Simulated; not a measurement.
# KSi3Se7, a composed functional: a self-consistent calculation at fixed positions

Program: an electronic-structure code (development build), plane waves with its own PAW datasets. The cell is a known structure type with other elements put in, at an estimated volume, with no exact symmetry. It was generated, and needn't be a real material.

## Input

Lengths are in Å, energies in eV and positions fractional. Keys for the starting density, mixing and convergence are left out.

```yaml
crystal:
  lattice:
    - [-0.11854918, 5.12846727, 0.03852219]
    - [5.45560909, -2.65976234, 4.12066636]
    - [5.63640808, 2.40548528, -4.5119078]
  atoms:
    - { symbol: K, position: [0.991676, 0.995423, 0.99773] }
    - { symbol: Si, position: [0.394948, 0.626079, 0.845926] }
    - { symbol: Si, position: [0.380879, 0.130495, 0.390465] }
    - { symbol: Si, position: [0.094441, 0.593716, 0.412216] }
    - { symbol: Se, position: [0.705178, 0.804704, 0.389406] }
    - { symbol: Se, position: [0.701533, 0.604191, 0.200122] }
    - { symbol: Se, position: [0.038572, 0.271984, 0.191134] }
    - { symbol: Se, position: [0.050476, 0.814241, 0.723845] }
    - { symbol: Se, position: [0.486373, 0.293051, 0.719185] }
    - { symbol: Se, position: [0.080718, 0.290216, 0.710581] }
    - { symbol: Se, position: [0.434181, 0.940229, 0.058592] }
kpoints:
  mp_grid: { grid: [4, 3, 3], shift: [0.5, 0.0, 0.0] }
magnetization:
  spin_polarized: false
scf:
  occupations: { method: fermi_dirac }
  lower_state_search: "off"
hamiltonian:
  pseudopotentials: { kind: paw }
  xc:
    exchange: { pbe: { weight: 1.0, kappa: 1.272, mu: 0.1845 } }
    correlation: pbesol
basis:
  ecutwfc: 420
```

## Result

- Free energy: -41653.2630 eV per cell, -3786.6603 eV per atom (its zero depends on the PAW datasets)
- Energy extrapolated to zero smearing: -41653.1425 eV per cell
- Valence electrons: 133
- k-points at the start of the run: 18
- Spin: not polarised

Electrons near each atom are the smooth valence density's integral over a sphere (radii in Å: K 1.40, Si 1.40, Se 1.40). The spheres may overlap, only waves up to 11 Å⁻¹ are summed, and the values aren't ionic charges.

| Atom | Electrons |
|---|---|
| K 1 | 8.48 |
| Si 2 | 2.65 |
| Si 3 | 2.63 |
| Si 4 | 2.67 |
| Se 5 | 15.14 |
| Se 6 | 15.11 |
| Se 7 | 14.82 |
| Se 8 | 14.87 |
| Se 9 | 15.27 |
| Se 10 | 15.27 |
| Se 11 | 14.93 |

Long-wave Fourier components of the smooth valence density, as its integral over the cell times exp(-iG·r), in electrons:

| h k l | d, Å | Re | Im |
|---|---|---|---|
| 0 0 1 | 7.058 | 8.18 | -0.15 |
| 0 1 0 | 6.599 | 8.39 | 0.57 |
| 0 1 1 | 5.532 | 29.1 | -0.78 |
| 1 -1 0 | 4.732 | 23.9 | 0.18 |
| 1 0 1 | 4.571 | 24.3 | 0.21 |
| 1 0 0 | 4.433 | 9.33 | 1.49 |
| 1 -1 1 | 4.386 | 9.52 | -2.97 |
| 0 1 -1 | 4.327 | -5.11 | -4.17 |
| 1 -1 -1 | 3.593 | -28.2 | 3.10 |
| 0 0 2 | 3.529 | -34.0 | -21.2 |
| 0 1 2 | 3.481 | 6.14 | 21.6 |
| 1 -2 0 | 3.443 | -29.0 | -3.54 |
| 1 0 2 | 3.430 | -28.2 | -5.42 |
| 1 1 1 | 3.340 | -27.4 | 4.45 |

This state isn't known to be the ground state.
